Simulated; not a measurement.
# FeS4Rh2, RPBE: a self-consistent calculation at fixed positions

Program: an electronic-structure code (development build), plane waves with its own PAW datasets. The cell is a known structure type with other elements put in, then strained and with its atoms displaced. It was generated, and needn't be a real material.

## Input

Lengths are in Å, energies in eV and positions fractional. Keys for the starting density, mixing and convergence are left out.

```yaml
crystal:
  lattice:
    - [-0.013132, 3.166932, 0.001969]
    - [3.657409, -1.59517, 5.0521]
    - [2.769142, -0.014525, -5.018834]
  atoms:
    - { symbol: Fe, position: [0.05536, 0.987159, 0.991419] }
    - { symbol: S, position: [0.359388, 0.743724, 0.056447] }
    - { symbol: S, position: [0.654268, 0.279857, 0.990797] }
    - { symbol: S, position: [0.156614, 0.218194, 0.458225] }
    - { symbol: S, position: [0.947687, 0.786633, 0.537631] }
    - { symbol: Rh, position: [0.334848, 0.522446, 0.289699] }
    - { symbol: Rh, position: [0.754398, 0.519672, 0.728057] }
kpoints:
  mp_grid: { grid: [6, 3, 4], shift: [0.0, 0.5, 0.5] }
magnetization:
  spin_polarized: false
scf:
  occupations: { method: cold, width: 0.0442 }
  lower_state_search: "off"
hamiltonian:
  pseudopotentials: { kind: paw }
  xc: rpbe
basis:
  ecutwfc: 420
```

## Result

- Free energy: -20928.5699 eV per cell, -2989.7957 eV per atom (its zero depends on the PAW datasets)
- Energy extrapolated to zero smearing: -20928.5702 eV per cell
- Valence electrons: 74
- k-points at the start of the run: 36
- Spin: not polarised

Electrons near each atom are the smooth valence density's integral over a sphere (radii in Å: Fe 1.40, S 1.32, Rh 1.40). The spheres may overlap, only waves up to 11 Å⁻¹ are summed, and the values aren't ionic charges.

| Atom | Electrons |
|---|---|
| Fe 1 | 16.00 |
| S 2 | 5.64 |
| S 3 | 5.58 |
| S 4 | 5.38 |
| S 5 | 5.62 |
| Rh 6 | 16.81 |
| Rh 7 | 16.54 |

Long-wave Fourier components of the smooth valence density, as its integral over the cell times exp(-iG·r), in electrons:

| h k l | d, Å | Re | Im |
|---|---|---|---|
| 0 1 0 | 5.638 | -13.9 | 5.06 |
| 0 0 1 | 5.184 | 8.52 | -0.33 |
| 0 1 -1 | 5.034 | 16.7 | -0.25 |
| 0 1 1 | 3.196 | 14.1 | 0.64 |
| 0 2 -1 | 3.091 | 8.24 | 1.90 |
| 1 -1 0 | 3.054 | 15.7 | -6.99 |
| 1 0 0 | 3.044 | 6.39 | -3.63 |
| 0 1 -2 | 2.864 | 26.6 | -1.13 |
| 0 2 0 | 2.819 | 21.9 | -2.78 |
| 1 0 -1 | 2.777 | 24.9 | -8.03 |
| 1 -1 1 | 2.766 | 22.8 | -6.64 |
| 0 0 2 | 2.592 | -0.10 | 2.11 |
| 0 2 -2 | 2.517 | -12.8 | 2.96 |
| 1 -1 -1 | 2.515 | -14.9 | -2.65 |

This state isn't known to be the ground state.
